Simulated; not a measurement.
# Ir6Hf2B8, r2SCAN: a self-consistent calculation at fixed positions

Program: an electronic-structure code (development build), plane waves with its own PAW datasets. The cell is strained, with displaced atoms. It was generated, and needn't be a real material.

## Input

Lengths are in Å, energies in eV and positions fractional. Keys for the starting density, mixing and convergence are left out.

```yaml
crystal:
  lattice:
    - [7.533016, -0.030761, -0.216734]
    - [-3.793148, 6.738723, 0.105543]
    - [-0.100126, -0.001507, 3.518156]
  atoms:
    - { symbol: Ir, position: [0.06689, 0.333052, 0.255363] }
    - { symbol: Ir, position: [0.740446, 0.074694, 0.730784] }
    - { symbol: Ir, position: [0.686089, 0.750461, 0.272621] }
    - { symbol: Ir, position: [0.927235, 0.659143, 0.743632] }
    - { symbol: Ir, position: [0.246225, 0.930742, 0.268082] }
    - { symbol: Ir, position: [0.311403, 0.259027, 0.765916] }
    - { symbol: Hf, position: [0.33369, 0.666677, 0.786856] }
    - { symbol: Hf, position: [0.669282, 0.310756, 0.228039] }
    - { symbol: B, position: [0.991814, 0.987684, 0.97967] }
    - { symbol: B, position: [0.001151, 0.995144, 0.515092] }
    - { symbol: B, position: [0.398813, 0.440209, 0.223348] }
    - { symbol: B, position: [0.963805, 0.418547, 0.769864] }
    - { symbol: B, position: [0.57032, 0.961554, 0.276207] }
    - { symbol: B, position: [0.601839, 0.562929, 0.764744] }
    - { symbol: B, position: [0.056839, 0.610031, 0.222134] }
    - { symbol: B, position: [0.4441, 0.048107, 0.729854] }
kpoints:
  mp_grid: { grid: [3, 3, 5], shift: [0.0, 0.0, 0.0] }
magnetization:
  spin_polarized: false
scf:
  occupations: { method: fermi_dirac }
  lower_state_search: "off"
hamiltonian:
  pseudopotentials: { kind: paw }
  xc: r2scan
basis:
  ecutwfc: 500
```

## Result

- Free energy: -104417.5509 eV per cell, -6526.0969 eV per atom (its zero depends on the PAW datasets)
- Energy extrapolated to zero smearing: -104417.4813 eV per cell
- Valence electrons: 178
- k-points at the start of the run: 23
- Spin: not polarised

Electrons near each atom are the smooth valence density's integral over a sphere (radii in Å: Ir 1.40, Hf 1.40, B 1.15). The spheres may overlap, only waves up to 11 Å⁻¹ are summed, and the values aren't ionic charges.

| Atom | Electrons |
|---|---|
| Ir 1 | 16.46 |
| Ir 2 | 16.58 |
| Ir 3 | 16.41 |
| Ir 4 | 16.60 |
| Ir 5 | 16.41 |
| Ir 6 | 16.39 |
| Hf 7 | 24.09 |
| Hf 8 | 24.11 |
| B 9 | 3.10 |
| B 10 | 3.16 |
| B 11 | 3.15 |
| B 12 | 3.38 |
| B 13 | 3.32 |
| B 14 | 3.09 |
| B 15 | 3.31 |
| B 16 | 3.17 |

Long-wave Fourier components of the smooth valence density, as the integral over the cell of the density times exp(-iG·r), in electrons:

| h k l | d, Å | Re | Im |
|---|---|---|---|
| 0 1 0 | 6.723 | -8.87 | -1.75 |
| 1 -1 0 | 6.588 | -14.2 | 2.24 |
| 1 0 0 | 6.543 | -6.91 | 0.61 |
| 1 -2 0 | 3.864 | 8.62 | -6.52 |
| 1 1 0 | 3.837 | 7.16 | 3.21 |
| 2 -1 0 | 3.762 | 8.87 | -6.37 |
| 0 0 1 | 3.514 | 3.48 | 0.18 |
| 0 2 0 | 3.362 | -31.9 | -2.96 |
| 2 -2 0 | 3.294 | -21.7 | 2.07 |
| 2 0 0 | 3.272 | -33.0 | -1.60 |
| 1 -1 -1 | 3.166 | 15.0 | -1.18 |
| 1 0 -1 | 3.163 | -21.9 | -3.27 |
| 0 1 -1 | 3.116 | 12.2 | 2.05 |
| 0 1 1 | 3.113 | -24.2 | -4.27 |

This state isn't known to be the ground state.
